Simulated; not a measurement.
# Ir4Yb4Ge4, r2SCAN: a self-consistent calculation at fixed positions

Program: an electronic-structure code (development build), plane waves with its own PAW datasets. The cell is a known structure type with other elements put in, at an estimated volume. It was generated, and needn't be a real material.

## Input

Lengths are in Å, energies in eV and positions fractional. Keys for the starting density, mixing and convergence are left out.

```yaml
crystal:
  lattice:
    - [6.673003, 0.0, 0.0]
    - [0.0, 4.196471, 0.0]
    - [0.0, 0.0, 7.53497]
  atoms:
    - { symbol: Ir, position: [0.338, 0.25, 0.43821] }
    - { symbol: Ir, position: [0.162, 0.75, 0.93821] }
    - { symbol: Ir, position: [0.838, 0.25, 0.06179] }
    - { symbol: Ir, position: [0.662, 0.75, 0.56179] }
    - { symbol: Yb, position: [0.9902, 0.25, 0.6899] }
    - { symbol: Yb, position: [0.5098, 0.75, 0.1899] }
    - { symbol: Yb, position: [0.4902, 0.25, 0.8101] }
    - { symbol: Yb, position: [0.0098, 0.75, 0.3101] }
    - { symbol: Ge, position: [0.2118, 0.25, 0.1152] }
    - { symbol: Ge, position: [0.2882, 0.75, 0.6152] }
    - { symbol: Ge, position: [0.7118, 0.25, 0.3848] }
    - { symbol: Ge, position: [0.7882, 0.75, 0.8848] }
kpoints:
  mp_grid: { grid: [3, 4, 3], shift: [0.0, 0.5, 0.0] }
magnetization:
  spin_polarized: false
scf:
  occupations: { method: fermi_dirac }
  lower_state_search: standard
hamiltonian:
  pseudopotentials: { kind: paw }
  xc: r2scan
basis:
  ecutwfc: 500
```

## Result

- Free energy: -120240.2342 eV per cell, -10020.0195 eV per atom (its zero depends on the PAW datasets)
- Energy extrapolated to zero smearing: -120239.9313 eV per cell
- Valence electrons: 220
- k-points at the start of the run: 8
- Spin: not polarised

Electrons near each atom are the smooth valence density's integral over a sphere (radii in Å: Ir 1.40, Yb 1.40, Ge 1.40). The spheres may overlap, only waves up to 11 Å⁻¹ are summed, and the values aren't ionic charges.

| Atom | Electrons |
|---|---|
| Ir 1 | 16.23 |
| Ir 2 | 16.23 |
| Ir 3 | 16.23 |
| Ir 4 | 16.23 |
| Yb 5 | 22.15 |
| Yb 6 | 22.15 |
| Yb 7 | 22.15 |
| Yb 8 | 22.15 |
| Ge 9 | 13.42 |
| Ge 10 | 13.42 |
| Ge 11 | 13.42 |
| Ge 12 | 13.42 |

Long-wave Fourier components of the smooth valence density, as its integral over the cell times exp(-iG·r), in electrons:

| h k l | d, Å | Re | Im |
|---|---|---|---|
| 1 0 1 | 4.996 | 5.49 | 0.00 |
| 1 0 -1 | 4.996 | 5.49 | 0.00 |
| 0 0 2 | 3.768 | -14.2 | 0.00 |
| 0 1 1 | 3.666 | 21.5 | 0.00 |
| 0 1 -1 | 3.666 | -21.5 | 0.00 |
| 2 0 0 | 3.337 | 12.8 | 0.00 |
| 1 0 2 | 3.281 | -10.4 | 0.00 |
| 1 0 -2 | 3.281 | 10.4 | 0.00 |
| 1 1 1 | 3.213 | 2.87 | 0.00 |
| 1 1 -1 | 3.213 | 2.87 | 0.00 |
| 1 -1 1 | 3.213 | -2.87 | 0.00 |
| 1 -1 -1 | 3.213 | -2.87 | 0.00 |
| 2 0 1 | 3.051 | -5.84 | 0.00 |
| 2 0 -1 | 3.051 | 5.84 | 0.00 |

This state isn't known to be the ground state.
